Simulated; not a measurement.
# Nb2Rb4Se8Ag2, a composed functional: a self-consistent calculation at fixed positions

Program: an electronic-structure code (development build), plane waves with its own PAW datasets. The cell matches entry 8103399 of the Crystallography Open Database, at 0.965 times its volume per atom.

## Input

Lengths are in Å, energies in eV and positions fractional. Keys for the starting density, mixing and convergence are left out.

```yaml
crystal:
  lattice:
    - [0.0, 6.87765257, 12.02106947]
    - [3.00650258, 0.0, 12.02106947]
    - [3.00650258, 6.87765257, 0.0]
  atoms:
    - { symbol: Nb, position: [0.625, 0.625, 0.625] }
    - { symbol: Nb, position: [0.375, 0.375, 0.375] }
    - { symbol: Rb, position: [0.19443, 0.19443, 0.55557] }
    - { symbol: Rb, position: [0.55557, 0.55557, 0.19443] }
    - { symbol: Rb, position: [0.80557, 0.80557, 0.44443] }
    - { symbol: Rb, position: [0.44443, 0.44443, 0.80557] }
    - { symbol: Se, position: [0.79943, 0.56673, 0.24445] }
    - { symbol: Se, position: [0.56673, 0.79943, 0.88939] }
    - { symbol: Se, position: [0.88939, 0.24445, 0.56673] }
    - { symbol: Se, position: [0.24445, 0.88939, 0.79943] }
    - { symbol: Se, position: [0.20057, 0.43327, 0.75555] }
    - { symbol: Se, position: [0.43327, 0.20057, 0.11061] }
    - { symbol: Se, position: [0.11061, 0.75555, 0.43327] }
    - { symbol: Se, position: [0.75555, 0.11061, 0.20057] }
    - { symbol: Ag, position: [0.125, 0.125, 0.125] }
    - { symbol: Ag, position: [0.875, 0.875, 0.875] }
kpoints:
  mp_grid: { grid: [4, 4, 4], shift: [0.0, 0.5, 0.5] }
magnetization:
  spin_polarized: false
scf:
  occupations: { method: fermi_dirac }
  lower_state_search: "off"
hamiltonian:
  pseudopotentials: { kind: paw }
  xc:
    exchange: { pbe: { weight: 1.0, kappa: 0.799, mu: 0.1715 } }
    correlation: pbe
basis:
  ecutwfc: 420
```

## Result

- Free energy: -80669.0659 eV per cell, -5041.8166 eV per atom (its zero depends on the PAW datasets)
- Energy extrapolated to zero smearing: -80669.0658 eV per cell
- Valence electrons: 228
- k-points at the start of the run: 15
- Spin: not polarised

Electrons near each atom are the smooth valence density's integral over a sphere (radii in Å: Nb 1.40, Rb 1.40, Se 1.40, Ag 1.40). The spheres may overlap, only waves up to 11 Å⁻¹ are summed, and the values aren't ionic charges.

| Atom | Electrons |
|---|---|
| Nb 1 | 11.61 |
| Nb 2 | 11.61 |
| Rb 3 | 7.46 |
| Rb 4 | 7.46 |
| Rb 5 | 7.46 |
| Rb 6 | 7.46 |
| Se 7 | 15.13 |
| Se 8 | 15.13 |
| Se 9 | 15.13 |
| Se 10 | 15.13 |
| Se 11 | 15.13 |
| Se 12 | 15.13 |
| Se 13 | 15.13 |
| Se 14 | 15.13 |
| Ag 15 | 18.16 |
| Ag 16 | 18.16 |

Long-wave Fourier components of the smooth valence density, as its integral over the cell times exp(-iG·r), in electrons:

| h k l | d, Å | Re | Im |
|---|---|---|---|
| 2 2 0 | 6.011 | -63.3 | 0.00 |
| 0 1 -1 | 5.970 | 60.5 | 0.00 |
| 2 1 1 | 5.970 | -60.5 | 0.00 |
| 0 0 1 | 5.370 | 6.25 | 0.00 |
| 1 0 0 | 5.370 | 6.25 | 0.00 |
| 0 1 0 | 5.370 | 6.25 | 0.00 |
| 1 1 1 | 5.370 | -6.25 | 0.00 |
| 1 1 -1 | 4.540 | -19.7 | 0.00 |
| 2 1 0 | 4.540 | 19.7 | 0.00 |
| 1 2 0 | 4.540 | 19.7 | 0.00 |
| 2 2 1 | 4.540 | 19.7 | 0.00 |
| 2 2 -1 | 3.623 | -38.8 | 0.00 |
| 3 2 0 | 3.623 | -38.8 | 0.00 |
| 2 3 0 | 3.623 | -38.8 | 0.00 |

This state isn't known to be the ground state.
